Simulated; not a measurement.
# Nd2Pd4Si4, PBE +U: a self-consistent calculation at fixed positions

Program: an electronic-structure code (development build), plane waves with its own PAW datasets. The cell is a known structure type with other elements put in, at an estimated volume. It was generated, and needn't be a real material.

## Input

Lengths are in Å, energies in eV and positions fractional. Keys for the starting density, mixing and convergence are left out.

```yaml
crystal:
  lattice:
    - [0.0, 4.17356969, 0.0]
    - [8.34713937, 0.0, 0.0]
    - [2.08678534, 2.08678534, -4.97894255]
  atoms:
    - { symbol: Nd, position: [0.0, 0.0, 0.0], spin: 3.0 }
    - { symbol: Nd, position: [0.0, 0.5, 0.0], spin: -3.0 }
    - { symbol: Pd, position: [0.75, 0.125, 0.5], spin: 1.0 }
    - { symbol: Pd, position: [0.75, 0.625, 0.5], spin: -1.0 }
    - { symbol: Pd, position: [0.25, 0.375, 0.5], spin: 1.0 }
    - { symbol: Pd, position: [0.25, 0.875, 0.5], spin: -1.0 }
    - { symbol: Si, position: [0.375, 0.1875, 0.25] }
    - { symbol: Si, position: [0.375, 0.6875, 0.25] }
    - { symbol: Si, position: [0.625, 0.3125, 0.75] }
    - { symbol: Si, position: [0.625, 0.8125, 0.75] }
kpoints:
  mp_grid: { grid: [5, 3, 4], shift: [0.0, 0.5, 0.5] }
magnetization:
  spin_polarized: true
scf:
  occupations: { method: gaussian, width: 0.0657 }
hamiltonian:
  pseudopotentials: { kind: paw }
  xc: pbe
  hubbard:
    projectors: all-electron-ortho-atomic
    sites:
      - { species: Nd, l: f, u_eff: 3.49 }
      - { species: Pd, l: d, u_eff: 2.59 }
basis:
  ecutwfc: 420
```

## Result

- Free energy: -45101.0562 eV per cell, -4510.1056 eV per atom (its zero depends on the PAW datasets)
- Energy extrapolated to zero smearing: -45101.0503 eV per cell
- Valence electrons: 116
- k-points at the start of the run: 30
- Spin: collinear
- Total spin moment of the cell: about 0.0 μB

Electrons near each atom are the smooth valence density's integral over a sphere (radii in Å: Nd 1.40, Pd 1.40, Si 1.40). The spheres may overlap, only waves up to 11 Å⁻¹ are summed, and the values aren't ionic charges. The spin moments are the program's own, from other spheres that don't overlap.

| Atom | Electrons | Spin moment, μB |
|---|---|---|
| Nd 1 | 11.46 | 3.06 |
| Nd 2 | 11.46 | -3.06 |
| Pd 3 | 17.66 | 0.00 |
| Pd 4 | 17.66 | 0.00 |
| Pd 5 | 17.66 | 0.00 |
| Pd 6 | 17.66 | 0.00 |
| Si 7 | 3.66 | 0.00 |
| Si 8 | 3.66 | 0.00 |
| Si 9 | 3.66 | 0.00 |
| Si 10 | 3.66 | 0.00 |

Long-wave Fourier components of the smooth valence density, as its integral over the cell times exp(-iG·r), in electrons:

| h k l | d, Å | Re | Im |
|---|---|---|---|
| 0 0 1 | 4.979 | -40.5 | 0.00 |
| 0 2 1 | 3.849 | 11.7 | 0.00 |
| 1 0 0 | 3.849 | 11.7 | 0.00 |
| 1 0 1 | 3.849 | 11.7 | 0.00 |
| 0 2 0 | 3.849 | 11.7 | 0.00 |
| 1 2 1 | 2.951 | -29.5 | 0.00 |
| 1 -2 0 | 2.951 | -29.5 | 0.00 |
| 0 2 2 | 2.598 | 12.3 | 0.00 |
| 1 0 2 | 2.598 | 12.3 | 0.00 |
| 1 0 -1 | 2.598 | 12.3 | 0.00 |
| 0 2 -1 | 2.598 | 12.3 | 0.00 |
| 1 2 2 | 2.539 | 50.2 | 0.00 |
| 1 -2 -1 | 2.539 | 50.2 | 0.00 |
| 1 -2 1 | 2.539 | 50.2 | 0.00 |

This state isn't known to be the ground state. An open f shell has many self-consistent states, and a run often ends in a higher one.
